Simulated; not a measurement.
# Br2O4Nb2, a composed functional: a self-consistent calculation at fixed positions

Program: an electronic-structure code (development build), plane waves with its own PAW datasets. The cell is a known structure type with other elements put in, then strained and with its atoms displaced. It was generated, and needn't be a real material.

## Input

Lengths are in Å, energies in eV and positions fractional. Keys for the starting density, mixing and convergence are left out.

```yaml
crystal:
  lattice:
    - [3.985718, 0.109535, 0.005041]
    - [1.723423, -10.042277, -0.025845]
    - [-0.004886, -0.011178, -3.877475]
  atoms:
    - { symbol: Br, position: [0.170887, 0.618697, 0.73701] }
    - { symbol: Br, position: [0.821011, 0.367735, 0.224466] }
    - { symbol: O, position: [0.006271, 0.937012, 0.719769] }
    - { symbol: O, position: [0.986905, 0.071665, 0.226525] }
    - { symbol: Nb, position: [0.923177, 0.146525, 0.763019] }
    - { symbol: Nb, position: [0.070036, 0.841793, 0.236868] }
    - { symbol: O, position: [0.450693, 0.146215, 0.766496] }
    - { symbol: O, position: [0.580261, 0.838547, 0.238811] }
kpoints:
  mp_grid: { grid: [3, 1, 3], shift: [0, 0, 0] }
magnetization:
  spin_polarized: false
scf:
  occupations: { method: methfessel_paxton, width: 0.1953 }
hamiltonian:
  pseudopotentials: { kind: paw }
  xc:
    exchange: pbe
    correlation: pbe
    exx: { coeff: 0.301, omega: 0.326 }
basis:
  ecutwfc: 420
```

## Result

The hybrid ran on the mesh above. Its free energy and density were then corrected to a 5×2×5 mesh, by adding the change that a PBE run showed between the two meshes.

- Free energy: -16954.0717 eV per cell, -2119.2590 eV per atom (its zero depends on the PAW datasets)
- Valence electrons: 64
- k-points at the start of the run: 5
- Spin: not polarised

Electrons near each atom are the smooth valence density's integral over a sphere (radii in Å: Br 1.40, O 0.95, Nb 1.40). The spheres may overlap, only waves up to 11 Å⁻¹ are summed, and the values aren't ionic charges.

| Atom | Electrons |
|---|---|
| Br 1 | 5.99 |
| Br 2 | 6.03 |
| O 3 | 5.70 |
| O 4 | 5.73 |
| Nb 5 | 11.39 |
| Nb 6 | 11.04 |
| O 7 | 5.73 |
| O 8 | 5.71 |

Long-wave Fourier components of the smooth valence density, as its integral over the cell times exp(-iG·r), in electrons:

| h k l | d, Å | Re | Im |
|---|---|---|---|
| 0 1 0 | 10.086 | 22.0 | 0.09 |
| 0 2 0 | 5.043 | -3.12 | -1.27 |
| 1 0 0 | 3.947 | 19.2 | 1.65 |
| 0 0 1 | 3.877 | 2.37 | -0.01 |
| 1 1 0 | 3.866 | 17.6 | 1.41 |
| 0 1 1 | 3.626 | 12.0 | -0.76 |
| 0 1 -1 | 3.612 | -10.3 | -2.18 |
| 1 -1 0 | 3.510 | 2.12 | 0.78 |
| 0 3 0 | 3.362 | -15.2 | -2.52 |
| 1 2 0 | 3.347 | 2.05 | -0.71 |
| 0 2 1 | 3.082 | 19.2 | 1.92 |
| 0 2 -1 | 3.066 | -20.9 | -3.21 |
| 1 -2 0 | 2.914 | 7.07 | -0.61 |
| 1 0 -1 | 2.771 | -2.66 | 1.01 |

This state isn't known to be the ground state.
